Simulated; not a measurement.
# C4B2N2Pt5PRe, a composed functional: a self-consistent calculation at fixed positions

Program: an electronic-structure code (development build), plane waves with its own PAW datasets. The cell is a stack of two films. It was generated, and needn't be a real material.

## Input

Lengths are in Å, energies in eV and positions fractional. Keys for the starting density, mixing and convergence are left out.

```yaml
crystal:
  lattice:
    - [3.76106, -0.024771, 0.020775]
    - [-0.02462, 3.747625, 0.007265]
    - [0.062176, 0.021878, 11.283796]
  atoms:
    - { symbol: C, position: [0.672448, 0.123857, 0.261346] }
    - { symbol: C, position: [0.182263, 0.651677, 0.261417] }
    - { symbol: B, position: [0.250883, 0.12724, 0.108576] }
    - { symbol: B, position: [0.669773, 0.660185, 0.119063] }
    - { symbol: "N", position: [0.453755, 0.892118, 0.193284] }
    - { symbol: "N", position: [0.456937, 0.390728, 0.03958] }
    - { symbol: C, position: [0.999882, 0.879096, 0.042454] }
    - { symbol: C, position: [0.93522, 0.392242, 0.176339] }
    - { symbol: Pt, position: [0.087962, 0.030015, 0.39168] }
    - { symbol: Pt, position: [0.566208, 0.527242, 0.393584] }
    - { symbol: Pt, position: [0.065514, 0.061804, 0.705037] }
    - { symbol: Pt, position: [0.603479, 0.579859, 0.697861] }
    - { symbol: Pt, position: [0.118953, 0.513361, 0.875137] }
    - { symbol: P, position: [0.120633, 0.537229, 0.542874] }
    - { symbol: Re, position: [0.585359, 0.026322, 0.883964] }
kpoints:
  mp_grid: { grid: [5, 5, 2], shift: [0.0, 0.0, 0.0] }
magnetization:
  spin_polarized: false
scf:
  occupations: { method: fermi_dirac }
  lower_state_search: "off"
hamiltonian:
  pseudopotentials: { kind: paw }
  xc: { exchange: r2scan, correlation: pbe }
basis:
  ecutwfc: 500
```

## Result

- Free energy: -76393.0916 eV per cell, -5092.8728 eV per atom (its zero depends on the PAW datasets)
- Energy extrapolated to zero smearing: -76392.9867 eV per cell
- Valence electrons: 142
- k-points at the start of the run: 26
- Spin: not polarised

Electrons near each atom are the smooth valence density's integral over a sphere (radii in Å: C 1.06, B 1.15, N 1.02, Pt 1.40, P 1.39, Re 1.40). The spheres may overlap, only waves up to 11 Å⁻¹ are summed, and the values aren't ionic charges.

| Atom | Electrons |
|---|---|
| C 1 | 4.21 |
| C 2 | 4.09 |
| B 3 | 4.50 |
| B 4 | 4.32 |
| N 5 | 5.72 |
| N 6 | 5.17 |
| C 7 | 3.92 |
| C 8 | 4.21 |
| Pt 9 | 17.41 |
| Pt 10 | 17.40 |
| Pt 11 | 17.32 |
| Pt 12 | 17.28 |
| Pt 13 | 17.34 |
| P 14 | 4.91 |
| Re 15 | 13.63 |

Long-wave Fourier components of the smooth valence density, as its integral over the cell times exp(-iG·r), in electrons:

| h k l | d, Å | Re | Im |
|---|---|---|---|
| 0 0 1 | 11.283 | -3.43 | 12.9 |
| 0 0 2 | 5.642 | -18.3 | 25.1 |
| 0 0 3 | 3.761 | 13.0 | -19.8 |
| 1 0 0 | 3.761 | 0.56 | -5.49 |
| 0 1 0 | 3.747 | -4.32 | 1.66 |
| 1 0 1 | 3.580 | -2.75 | 3.55 |
| 0 1 1 | 3.561 | 0.12 | -5.30 |
| 1 0 -1 | 3.556 | -1.46 | -6.93 |
| 0 1 -1 | 3.552 | 0.27 | 1.58 |
| 1 0 2 | 3.145 | 4.11 | -2.28 |
| 0 1 2 | 3.127 | -1.69 | -3.53 |
| 0 1 -2 | 3.116 | -5.69 | -0.60 |
| 1 0 -2 | 3.113 | -6.64 | -4.01 |
| 0 0 4 | 2.821 | -24.2 | 26.8 |

This state isn't known to be the ground state.
